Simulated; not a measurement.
# CdSc, PBE: a self-consistent calculation at fixed positions

Program: an electronic-structure code (development build), plane waves with its own PAW datasets. The cell is a known structure type with other elements put in, at an estimated volume. It was generated, and needn't be a real material.

## Input

Lengths are in Å, energies in eV and positions fractional. Keys for the starting density, mixing and convergence are left out.

```yaml
crystal:
  lattice:
    - [0.0, 2.67208, 2.67208]
    - [2.67208, 0.0, 2.67208]
    - [2.67208, 2.67208, 0.0]
  atoms:
    - { symbol: Cd, position: [0.5, 0.5, 0.5] }
    - { symbol: Sc, position: [0.0, 0.0, 0.0] }
kpoints:
  mp_grid: { grid: [6, 6, 6], shift: [0.0, 0.0, 0.0] }
magnetization:
  spin_polarized: false
scf:
  occupations: { method: fermi_dirac }
  lower_state_search: "off"
hamiltonian:
  pseudopotentials: { kind: paw }
  xc: pbe
basis:
  ecutwfc: 420
```

## Result

- Free energy: -10389.2274 eV per cell, -5194.6137 eV per atom (its zero depends on the PAW datasets)
- Energy extrapolated to zero smearing: -10389.1976 eV per cell
- Valence electrons: 31
- k-points at the start of the run: 16
- Spin: not polarised

Electrons near each atom are the smooth valence density's integral over a sphere (radii in Å: Cd 1.40, Sc 1.40). The spheres may overlap, only waves up to 11 Å⁻¹ are summed, and the values aren't ionic charges.

| Atom | Electrons |
|---|---|
| Cd 1 | 19.15 |
| Sc 2 | 9.77 |

Long-wave Fourier components of the smooth valence density, as its integral over the cell times exp(-iG·r), in electrons:

| h k l | d, Å | Re | Im |
|---|---|---|---|
| 0 0 1 | 3.086 | -7.22 | 0.00 |
| 0 1 0 | 3.086 | -7.22 | 0.00 |
| 1 0 0 | 3.086 | -7.22 | 0.00 |
| 1 1 1 | 3.086 | -7.22 | 0.00 |
| 0 1 1 | 2.672 | 17.9 | 0.00 |
| 1 0 1 | 2.672 | 17.9 | 0.00 |
| 1 1 0 | 2.672 | 17.9 | 0.00 |
| 0 1 -1 | 1.889 | 12.3 | 0.00 |
| 1 0 -1 | 1.889 | 12.3 | 0.00 |
| 1 1 2 | 1.889 | 12.3 | 0.00 |
| 1 -1 0 | 1.889 | 12.3 | 0.00 |
| 1 2 1 | 1.889 | 12.3 | 0.00 |
| 2 1 1 | 1.889 | 12.3 | 0.00 |
| 0 1 2 | 1.611 | -3.80 | 0.00 |

This state isn't known to be the ground state.
